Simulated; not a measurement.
# ScF3, revPBE: a self-consistent calculation at fixed positions

Program: an electronic-structure code (development build), plane waves with its own PAW datasets. The cell is a known structure type with other elements put in, at an estimated volume. It was generated, and needn't be a real material.

## Input

Lengths are in Å, energies in eV and positions fractional. Keys for the starting density, mixing and convergence are left out.

```yaml
crystal:
  lattice:
    - [4.056643, 0.0, 0.0]
    - [0.0, 4.056643, 0.0]
    - [0.0, 0.0, 4.056643]
  atoms:
    - { symbol: Sc, position: [0.0, 0.0, 0.0] }
    - { symbol: F, position: [0.5, 0.0, 0.0] }
    - { symbol: F, position: [0.0, 0.5, 0.0] }
    - { symbol: F, position: [0.0, 0.0, 0.5] }
kpoints:
  mp_grid: { grid: [5, 5, 5], shift: [0.5, 0.5, 0.5] }
magnetization:
  spin_polarized: false
scf:
  occupations: { method: fermi_dirac, width: 0.1131 }
  lower_state_search: "off"
hamiltonian:
  pseudopotentials: { kind: paw }
  xc: revpbe
basis:
  ecutwfc: 420
```

## Result

- Free energy: -4576.0882 eV per cell, -1144.0220 eV per atom (its zero depends on the PAW datasets)
- Energy extrapolated to zero smearing: -4576.0882 eV per cell
- Valence electrons: 32
- k-points at the start of the run: 10
- Spin: not polarised

Electrons near each atom are the smooth valence density's integral over a sphere (radii in Å: Sc 1.40, F 0.96). The spheres may overlap, only waves up to 11 Å⁻¹ are summed, and the values aren't ionic charges.

| Atom | Electrons |
|---|---|
| Sc 1 | 10.03 |
| F 2 | 6.75 |
| F 3 | 6.75 |
| F 4 | 6.75 |

Long-wave Fourier components of the smooth valence density, as its integral over the cell times exp(-iG·r), in electrons:

| h k l | d, Å | Re | Im |
|---|---|---|---|
| 0 0 1 | 4.057 | 13.8 | 0.00 |
| 0 1 0 | 4.057 | 13.8 | 0.00 |
| 1 0 0 | 4.057 | 13.8 | 0.00 |
| 0 1 1 | 2.869 | 0.61 | 0.00 |
| 0 1 -1 | 2.869 | 0.61 | 0.00 |
| 1 0 1 | 2.869 | 0.61 | 0.00 |
| 1 0 -1 | 2.869 | 0.61 | 0.00 |
| 1 1 0 | 2.869 | 0.61 | 0.00 |
| 1 -1 0 | 2.869 | 0.61 | 0.00 |
| 1 1 1 | 2.342 | -9.03 | 0.00 |
| 1 1 -1 | 2.342 | -9.03 | 0.00 |
| 1 -1 1 | 2.342 | -9.03 | 0.00 |
| 1 -1 -1 | 2.342 | -9.03 | 0.00 |
| 0 0 2 | 2.028 | 16.4 | 0.00 |

This state isn't known to be the ground state.
